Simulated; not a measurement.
# TeW, PBE: a self-consistent calculation at fixed positions

Program: an electronic-structure code (development build), plane waves with its own PAW datasets. The cell is a known structure type with other elements put in, at an estimated volume. It was generated, and needn't be a real material.

## Input

Lengths are in Å, energies in eV and positions fractional. Keys for the starting density, mixing and convergence are left out.

```yaml
crystal:
  lattice:
    - [0.0, 2.981648, 2.981648]
    - [2.981648, 0.0, 2.981648]
    - [2.981648, 2.981648, 0.0]
  atoms:
    - { symbol: Te, position: [0.25, 0.25, 0.25] }
    - { symbol: W, position: [0.0, 0.0, 0.0] }
kpoints:
  mp_grid: { grid: [5, 5, 5], shift: [0.0, 0.0, 0.0] }
magnetization:
  spin_polarized: false
scf:
  occupations: { method: fermi_dirac }
  lower_state_search: "off"
hamiltonian:
  pseudopotentials: { kind: paw }
  xc: pbe
basis:
  ecutwfc: 420
```

## Result

- Free energy: -17361.7508 eV per cell, -8680.8754 eV per atom (its zero depends on the PAW datasets)
- Energy extrapolated to zero smearing: -17361.6869 eV per cell
- Valence electrons: 30
- k-points at the start of the run: 10
- Spin: not polarised

Electrons near each atom are the smooth valence density's integral over a sphere (radii in Å: Te 1.40, W 1.40). The spheres may overlap, only waves up to 11 Å⁻¹ are summed, and the values aren't ionic charges.

| Atom | Electrons |
|---|---|
| Te 1 | 14.50 |
| W 2 | 12.54 |

Long-wave Fourier components of the smooth valence density, as its integral over the cell times exp(-iG·r), in electrons:

| h k l | d, Å | Re | Im |
|---|---|---|---|
| 0 0 1 | 3.443 | 8.45 | -10.4 |
| 0 1 0 | 3.443 | 8.45 | -10.4 |
| 1 0 0 | 3.443 | 8.45 | -10.4 |
| 1 1 1 | 3.443 | 8.45 | 10.4 |
| 0 1 1 | 2.982 | -2.01 | 0.00 |
| 1 0 1 | 2.982 | -2.01 | 0.00 |
| 1 1 0 | 2.982 | -2.01 | 0.00 |
| 0 1 -1 | 2.108 | 10.8 | 0.00 |
| 1 0 -1 | 2.108 | 10.8 | 0.00 |
| 1 1 2 | 2.108 | 10.8 | 0.00 |
| 1 2 1 | 2.108 | 10.8 | 0.00 |
| 1 -1 0 | 2.108 | 10.8 | 0.00 |
| 2 1 1 | 2.108 | 10.8 | 0.00 |
| 0 1 2 | 1.798 | 3.10 | 5.06 |

This state isn't known to be the ground state.
